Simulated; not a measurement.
# Sb12Ti7Cu4, PBE: a self-consistent calculation at fixed positions

Program: an electronic-structure code (development build), plane waves with its own PAW datasets. The cell is a crystal's, with a point defect. It was generated, and needn't be a real material.

## Input

Lengths are in Å, energies in eV and positions fractional. Keys for the starting density, mixing and convergence are left out.

```yaml
crystal:
  lattice:
    - [8.032182, 0.119429, 0.117521]
    - [0.119429, 7.894972, 0.010671]
    - [4.145546, 0.071469, 8.744919]
  atoms:
    - { symbol: Sb, position: [0.300441, 0.228316, 0.386695] }
    - { symbol: Sb, position: [0.30906, 0.751537, 0.370398] }
    - { symbol: Sb, position: [0.802477, 0.233867, 0.394937] }
    - { symbol: Sb, position: [0.810245, 0.751022, 0.375941] }
    - { symbol: Sb, position: [0.455985, 0.006705, 0.61116] }
    - { symbol: Sb, position: [0.46667, 0.499136, 0.59756] }
    - { symbol: Sb, position: [0.946025, 0.956473, 0.633717] }
    - { symbol: Sb, position: [0.938959, 0.506557, 0.622357] }
    - { symbol: Ti, position: [0.157017, 0.24816, 0.717485] }
    - { symbol: Ti, position: [0.129064, 0.773128, 0.708759] }
    - { symbol: Ti, position: [0.641175, 0.719983, 0.755428] }
    - { symbol: Ti, position: [0.143457, 0.988185, 0.2434] }
    - { symbol: Ti, position: [0.116157, 0.494675, 0.277777] }
    - { symbol: Ti, position: [0.602639, 0.99193, 0.276644] }
    - { symbol: Ti, position: [0.607146, 0.47572, 0.260428] }
    - { symbol: Sb, position: [0.224785, 0.253117, 0.036855] }
    - { symbol: Sb, position: [0.226864, 0.751701, 0.00173] }
    - { symbol: Sb, position: [0.748237, 0.268696, 0.021431] }
    - { symbol: Sb, position: [0.746776, 0.757149, 0.98618] }
    - { symbol: Cu, position: [0.024159, 0.988604, 0.998545] }
    - { symbol: Cu, position: [0.030368, 0.484405, 0.014711] }
    - { symbol: Cu, position: [0.5112, 0.002885, 0.964771] }
    - { symbol: Cu, position: [0.484736, 0.505321, 0.004158] }
kpoints:
  mp_grid: { grid: [3, 3, 2], shift: [0.0, 0.5, 0.5] }
magnetization:
  spin_polarized: false
scf:
  occupations: { method: gaussian, width: 0.0631 }
  lower_state_search: "off"
hamiltonian:
  pseudopotentials: { kind: paw }
  xc: pbe
basis:
  ecutwfc: 420
```

## Result

- Free energy: -121812.4486 eV per cell, -5296.1934 eV per atom (its zero depends on the PAW datasets)
- Energy extrapolated to zero smearing: -121812.4323 eV per cell
- Valence electrons: 340
- k-points at the start of the run: 9
- Spin: not polarised

Electrons near each atom are the smooth valence density's integral over a sphere (radii in Å: Sb 1.40, Ti 1.40, Cu 1.40). The spheres may overlap, only waves up to 11 Å⁻¹ are summed, and the values aren't ionic charges.

| Atom | Electrons |
|---|---|
| Sb 1 | 13.15 |
| Sb 2 | 13.14 |
| Sb 3 | 12.98 |
| Sb 4 | 13.04 |
| Sb 5 | 13.05 |
| Sb 6 | 13.02 |
| Sb 7 | 13.21 |
| Sb 8 | 13.10 |
| Ti 9 | 10.55 |
| Ti 10 | 10.87 |
| Ti 11 | 10.72 |
| Ti 12 | 10.69 |
| Ti 13 | 10.63 |
| Ti 14 | 10.63 |
| Ti 15 | 10.66 |
| Sb 16 | 13.18 |
| Sb 17 | 13.19 |
| Sb 18 | 13.06 |
| Sb 19 | 13.09 |
| Cu 20 | 18.41 |
| Cu 21 | 18.46 |
| Cu 22 | 18.24 |
| Cu 23 | 18.32 |

Long-wave Fourier components of the smooth valence density, as its integral over the cell times exp(-iG·r), in electrons:

| h k l | d, Å | Re | Im |
|---|---|---|---|
| 0 0 1 | 8.683 | 36.7 | -13.9 |
| 0 1 0 | 7.892 | 1.62 | 13.7 |
| 1 0 1 | 7.369 | 2.51 | 0.64 |
| 1 0 0 | 7.206 | 6.78 | -14.3 |
| 0 1 1 | 5.846 | -17.9 | 4.77 |
| 0 1 -1 | 5.834 | 15.0 | -5.20 |
| 1 1 1 | 5.464 | 7.44 | -12.2 |
| 1 1 0 | 5.392 | -8.61 | -3.81 |
| 1 -1 1 | 5.312 | 1.37 | 18.3 |
| 1 -1 0 | 5.254 | 9.88 | -2.42 |
| 1 0 2 | 4.762 | -15.1 | -14.3 |
| 1 0 -1 | 4.631 | 4.61 | -8.95 |
| 0 0 2 | 4.342 | 55.7 | -3.55 |
| 1 1 2 | 4.113 | 8.20 | 0.38 |

This state isn't known to be the ground state.
